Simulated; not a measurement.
# Mn2As2, PBEsol with spin-orbit coupling: a self-consistent calculation at fixed positions

Program: an electronic-structure code (development build), plane waves with its own PAW datasets. The cell matches entry 9008898 of the Crystallography Open Database, at 0.992 times its volume per atom.

## Input

Lengths are in Å, energies in eV and positions fractional. Keys for the starting density, mixing and convergence are left out.

```yaml
crystal:
  lattice:
    - [3.70015771, 0.0, 0.0]
    - [-1.85007885, 3.20442634, 0.0]
    - [0.0, 0.0, 5.6759023]
  atoms:
    - { symbol: Mn, position: [0.0, 0.0, 0.0], spin: 4.5, spin_axis: [1.0, 0.0, 0.0] }
    - { symbol: Mn, position: [0.0, 0.0, 0.5], spin: 4.5, spin_axis: [1.0, 0.0, 0.0] }
    - { symbol: As, position: [0.33333, 0.66667, 0.25] }
    - { symbol: As, position: [0.66666, 0.33333, 0.75] }
kpoints:
  mp_grid: { grid: [6, 6, 3], shift: [0.0, 0.0, 0.0] }
magnetization:
  noncollinear: true
  spin_orbit: true
scf:
  occupations: { method: fermi_dirac }
hamiltonian:
  pseudopotentials: { kind: paw_fr }
  xc: pbesol
basis:
  ecutwfc: 420
```

## Result

- Free energy: -17364.7349 eV per cell, -4341.1837 eV per atom (its zero depends on the PAW datasets)
- Energy extrapolated to zero smearing: -17364.6788 eV per cell
- Valence electrons: 60
- k-points at the start of the run: 26
- Spin: spinor wavefunctions
- Total spin moment of the cell: about (6.1, 0.0, 0.0) μB

Electrons near each atom are the smooth valence density's integral over a sphere (radii in Å: Mn 1.40, As 1.40). The spheres may overlap, only waves up to 11 Å⁻¹ are summed, and the values aren't ionic charges. The spin moments are the program's own, under a smooth weight round each atom that overlaps its neighbours', so an atom can show some of a neighbour's spin and they needn't add up to the total.

| Atom | Electrons | Spin moment (x, y, z), μB |
|---|---|---|
| Mn 1 | 14.44 | 2.89, 0.00, 0.00 |
| Mn 2 | 14.44 | 2.89, 0.00, 0.00 |
| As 3 | 14.18 | -0.04, 0.00, 0.00 |
| As 4 | 14.18 | -0.04, 0.00, 0.00 |

Long-wave Fourier components of the smooth valence density, as its integral over the cell times exp(-iG·r), in electrons:

| h k l | d, Å | Re | Im |
|---|---|---|---|
| 1 0 0 | 3.204 | 11.1 | 0.00 |
| 1 -1 0 | 3.204 | 11.1 | 0.00 |
| 0 1 0 | 3.204 | 11.1 | 0.00 |
| 0 0 2 | 2.838 | 0.59 | 0.00 |
| 1 -1 1 | 2.790 | 16.5 | 0.00 |
| 1 -1 -1 | 2.790 | -16.5 | 0.00 |
| 1 0 1 | 2.790 | -16.5 | 0.00 |
| 1 0 -1 | 2.790 | 16.5 | 0.00 |
| 0 1 1 | 2.790 | 16.5 | 0.00 |
| 0 1 -1 | 2.790 | -16.5 | 0.00 |
| 1 0 2 | 2.124 | 23.4 | 0.00 |
| 1 0 -2 | 2.124 | 23.4 | 0.00 |
| 1 -1 2 | 2.124 | 23.4 | 0.00 |
| 1 -1 -2 | 2.124 | 23.4 | 0.00 |

This state isn't known to be the ground state.
